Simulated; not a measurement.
# ZnWO6Sr2, r2SCAN0: a self-consistent calculation at fixed positions

Program: an electronic-structure code (development build), plane waves with its own PAW datasets. The cell is strained, with displaced atoms. It was generated, and needn't be a real material.

## Input

Lengths are in Å, energies in eV and positions fractional. Keys for the starting density, mixing and convergence are left out.

```yaml
crystal:
  lattice:
    - [-0.000667, 3.927233, 4.072332]
    - [4.043182, -0.003824, 4.075489]
    - [3.977686, 3.864892, 0.061673]
  atoms:
    - { symbol: Zn, position: [0.492772, 0.503874, 0.476786] }
    - { symbol: W, position: [0.021553, 0.993076, 0.01521] }
    - { symbol: O, position: [0.746226, 0.253644, 0.312824] }
    - { symbol: O, position: [0.254065, 0.733592, 0.272944] }
    - { symbol: O, position: [0.270031, 0.72802, 0.765346] }
    - { symbol: O, position: [0.71296, 0.247724, 0.746909] }
    - { symbol: O, position: [0.257545, 0.311043, 0.723943] }
    - { symbol: O, position: [0.729253, 0.724551, 0.280589] }
    - { symbol: Sr, position: [0.222388, 0.249274, 0.275276] }
    - { symbol: Sr, position: [0.753106, 0.732218, 0.760342] }
kpoints:
  mp_grid: { grid: [2, 2, 2], shift: [0, 0, 0] }
magnetization:
  spin_polarized: false
scf:
  occupations: { method: fermi_dirac, width: 0.01 }
hamiltonian:
  pseudopotentials: { kind: paw }
  xc: r2scan0
basis:
  ecutwfc: 500
```

## Result

The hybrid ran on the mesh above. Its free energy and density were then corrected to a 4×4×4 mesh, by adding the change that an r2SCAN run showed between the two meshes.

- Free energy: -24238.4343 eV per cell, -2423.8434 eV per atom (its zero depends on the PAW datasets)
- Valence electrons: 82
- k-points at the start of the run: 8
- Spin: not polarised

Electrons near each atom are the smooth valence density's integral over a sphere (radii in Å: Zn 1.40, W 1.40, O 0.95, Sr 1.40). The spheres may overlap, only waves up to 11 Å⁻¹ are summed, and the values aren't ionic charges.

| Atom | Electrons |
|---|---|
| Zn 1 | 14.09 |
| W 2 | 12.11 |
| O 3 | 5.78 |
| O 4 | 5.85 |
| O 5 | 5.68 |
| O 6 | 5.66 |
| O 7 | 5.74 |
| O 8 | 5.69 |
| Sr 9 | 7.99 |
| Sr 10 | 8.00 |

Long-wave Fourier components of the smooth valence density, as its integral over the cell times exp(-iG·r), in electrons:

| h k l | d, Å | Re | Im |
|---|---|---|---|
| 0 1 0 | 4.626 | -5.00 | 0.77 |
| 1 0 0 | 4.623 | -1.95 | -1.64 |
| 1 1 1 | 4.619 | -5.39 | -3.00 |
| 0 0 1 | 4.526 | -4.98 | -1.80 |
| 1 1 0 | 4.042 | 17.3 | 0.14 |
| 0 1 1 | 4.010 | 17.1 | 1.89 |
| 1 0 1 | 3.897 | 16.0 | -2.98 |
| 1 2 1 | 2.870 | 15.8 | 5.44 |
| 2 1 1 | 2.827 | 14.4 | -3.34 |
| 1 0 -1 | 2.824 | 14.8 | -0.19 |
| 1 -1 0 | 2.819 | 14.3 | 1.42 |
| 0 1 -1 | 2.785 | 14.6 | 3.24 |
| 1 1 2 | 2.771 | 15.1 | 2.67 |
| 2 2 1 | 2.445 | -0.96 | -3.75 |

This state isn't known to be the ground state.
